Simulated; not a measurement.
# BiEuF6Cs2, r2SCAN: a self-consistent calculation at fixed positions

Program: an electronic-structure code (development build), plane waves with its own PAW datasets. The cell is a known structure type with other elements put in, then strained and with its atoms displaced. It was generated, and needn't be a real material.

## Input

Lengths are in Å, energies in eV and positions fractional. Keys for the starting density, mixing and convergence are left out.

```yaml
crystal:
  lattice:
    - [-0.022625, 4.658859, 4.76355]
    - [4.79288, -0.0059, 4.746825]
    - [4.810593, 4.659847, -0.023613]
  atoms:
    - { symbol: Bi, position: [0.020757, 0.025813, 0.964165] }
    - { symbol: Eu, position: [0.486287, 0.515047, 0.474535] }
    - { symbol: F, position: [0.808166, 0.192528, 0.260129] }
    - { symbol: F, position: [0.235427, 0.787122, 0.219961] }
    - { symbol: F, position: [0.250185, 0.722752, 0.779056] }
    - { symbol: F, position: [0.760238, 0.252929, 0.757358] }
    - { symbol: F, position: [0.244346, 0.27135, 0.757323] }
    - { symbol: F, position: [0.737375, 0.782046, 0.241308] }
    - { symbol: Cs, position: [0.261543, 0.181471, 0.279463] }
    - { symbol: Cs, position: [0.748643, 0.773192, 0.746416] }
kpoints:
  mp_grid: { grid: [4, 4, 4], shift: [0.5, 0.0, 0.5] }
magnetization:
  spin_polarized: false
scf:
  occupations: { method: fermi_dirac }
  lower_state_search: standard
hamiltonian:
  pseudopotentials: { kind: paw }
  xc: r2scan
basis:
  ecutwfc: 500
```

## Result

- Free energy: -37424.0208 eV per cell, -3742.4021 eV per atom (its zero depends on the PAW datasets)
- Energy extrapolated to zero smearing: -37423.8809 eV per cell
- Valence electrons: 92
- k-points at the start of the run: 32
- Spin: not polarised

Electrons near each atom are the smooth valence density's integral over a sphere (radii in Å: Bi 1.40, Eu 1.40, F 0.96, Cs 1.40). The spheres may overlap, only waves up to 11 Å⁻¹ are summed, and the values aren't ionic charges.

| Atom | Electrons |
|---|---|
| Bi 1 | 12.72 |
| Eu 2 | 14.79 |
| F 3 | 6.72 |
| F 4 | 6.76 |
| F 5 | 6.71 |
| F 6 | 6.73 |
| F 7 | 6.74 |
| F 8 | 6.70 |
| Cs 9 | 6.70 |
| Cs 10 | 6.68 |

Long-wave Fourier components of the smooth valence density, as its integral over the cell times exp(-iG·r), in electrons:

| h k l | d, Å | Re | Im |
|---|---|---|---|
| 0 0 1 | 5.496 | -0.34 | 0.57 |
| 1 0 0 | 5.495 | 0.61 | -3.12 |
| 0 1 0 | 5.470 | 4.53 | 0.00 |
| 1 1 1 | 5.461 | -3.26 | -2.77 |
| 0 1 1 | 4.813 | 26.2 | -3.76 |
| 1 1 0 | 4.767 | 25.7 | -3.43 |
| 1 0 1 | 4.662 | 25.3 | 1.26 |
| 1 0 -1 | 3.401 | 14.9 | -4.09 |
| 1 2 1 | 3.373 | 14.8 | -1.62 |
| 1 -1 0 | 3.350 | 15.9 | 6.89 |
| 1 1 2 | 3.347 | 14.7 | 4.72 |
| 0 1 -1 | 3.336 | 13.0 | 4.16 |
| 2 1 1 | 3.331 | 14.0 | -0.85 |
| 1 -1 -1 | 2.898 | -3.65 | -0.55 |

This state isn't known to be the ground state.
